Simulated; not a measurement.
# NdB6, PBE +U: a self-consistent calculation at fixed positions

Program: an electronic-structure code (development build), plane waves with its own PAW datasets. The cell matches entry 5910021 of the Crystallography Open Database, at 1.022 times its volume per atom.

## Input

Lengths are in Å, energies in eV and positions fractional. Keys for the starting density, mixing and convergence are left out.

```yaml
crystal:
  lattice:
    - [4.14762978, 0.0, 0.0]
    - [0.0, 4.14762978, 0.0]
    - [0.0, 0.0, 4.14762978]
  atoms:
    - { symbol: Nd, position: [0.0, 0.0, 0.0], spin: 3.0 }
    - { symbol: B, position: [0.5, 0.5, 0.207] }
    - { symbol: B, position: [0.5, 0.5, 0.793] }
    - { symbol: B, position: [0.207, 0.5, 0.5] }
    - { symbol: B, position: [0.793, 0.5, 0.5] }
    - { symbol: B, position: [0.5, 0.207, 0.5] }
    - { symbol: B, position: [0.5, 0.793, 0.5] }
kpoints:
  mp_grid: { grid: [4, 4, 4], shift: [0.0, 0.0, 0.0] }
magnetization:
  spin_polarized: true
scf:
  occupations: { method: fermi_dirac, width: 0.0852 }
hamiltonian:
  pseudopotentials: { kind: paw }
  xc: pbe
  hubbard:
    projectors: all-electron-ortho-atomic
    sites: [{ species: Nd, l: f, u_eff: 4.72 }]
basis:
  ecutwfc: 420
```

## Result

- Free energy: -8269.0839 eV per cell, -1181.2977 eV per atom (its zero depends on the PAW datasets)
- Energy extrapolated to zero smearing: -8269.0588 eV per cell
- Valence electrons: 32
- k-points at the start of the run: 36 (the crystal's symmetry wasn't imposed)
- Spin: collinear
- Total spin moment of the cell: about 3.3 μB

Electrons near each atom are the smooth valence density's integral over a sphere (radii in Å: Nd 1.40, B 1.15). The spheres may overlap, only waves up to 11 Å⁻¹ are summed, and the values aren't ionic charges. The spin moments are the program's own, from other spheres that don't overlap.

| Atom | Electrons | Spin moment, μB |
|---|---|---|
| Nd 1 | 11.47 | 3.29 |
| B 2 | 3.66 | 0.00 |
| B 3 | 3.66 | 0.00 |
| B 4 | 3.66 | 0.00 |
| B 5 | 3.66 | 0.00 |
| B 6 | 3.66 | 0.00 |
| B 7 | 3.66 | 0.00 |

Eigenvalues of the Hubbard occupation matrices (spin up; spin down):

- Nd 1 4f: 0.01 0.01 0.01 0.34 0.99 0.99 1.00; 0.00 0.00 0.00 0.01 0.01 0.01 0.01

Long-wave Fourier components of the smooth valence density, as its integral over the cell times exp(-iG·r), in electrons:

| h k l | d, Å | Re | Im |
|---|---|---|---|
| 0 0 1 | 4.148 | 1.92 | 0.00 |
| 0 1 0 | 4.148 | 1.92 | 0.00 |
| 1 0 0 | 4.148 | 1.92 | 0.00 |
| 0 1 1 | 2.933 | 7.65 | 0.00 |
| 0 1 -1 | 2.933 | 7.65 | 0.00 |
| 1 0 1 | 2.933 | 7.65 | 0.00 |
| 1 0 -1 | 2.933 | 7.65 | 0.00 |
| 1 1 0 | 2.933 | 7.65 | 0.00 |
| 1 -1 0 | 2.933 | 7.65 | 0.00 |
| 1 1 1 | 2.395 | 6.27 | 0.00 |
| 1 1 -1 | 2.395 | 6.27 | 0.00 |
| 1 -1 1 | 2.395 | 6.27 | 0.00 |
| 1 -1 -1 | 2.395 | 6.27 | 0.00 |
| 0 0 2 | 2.074 | 4.94 | 0.00 |

This state isn't known to be the ground state. An open f shell has many self-consistent states, and a run often ends in a higher one.
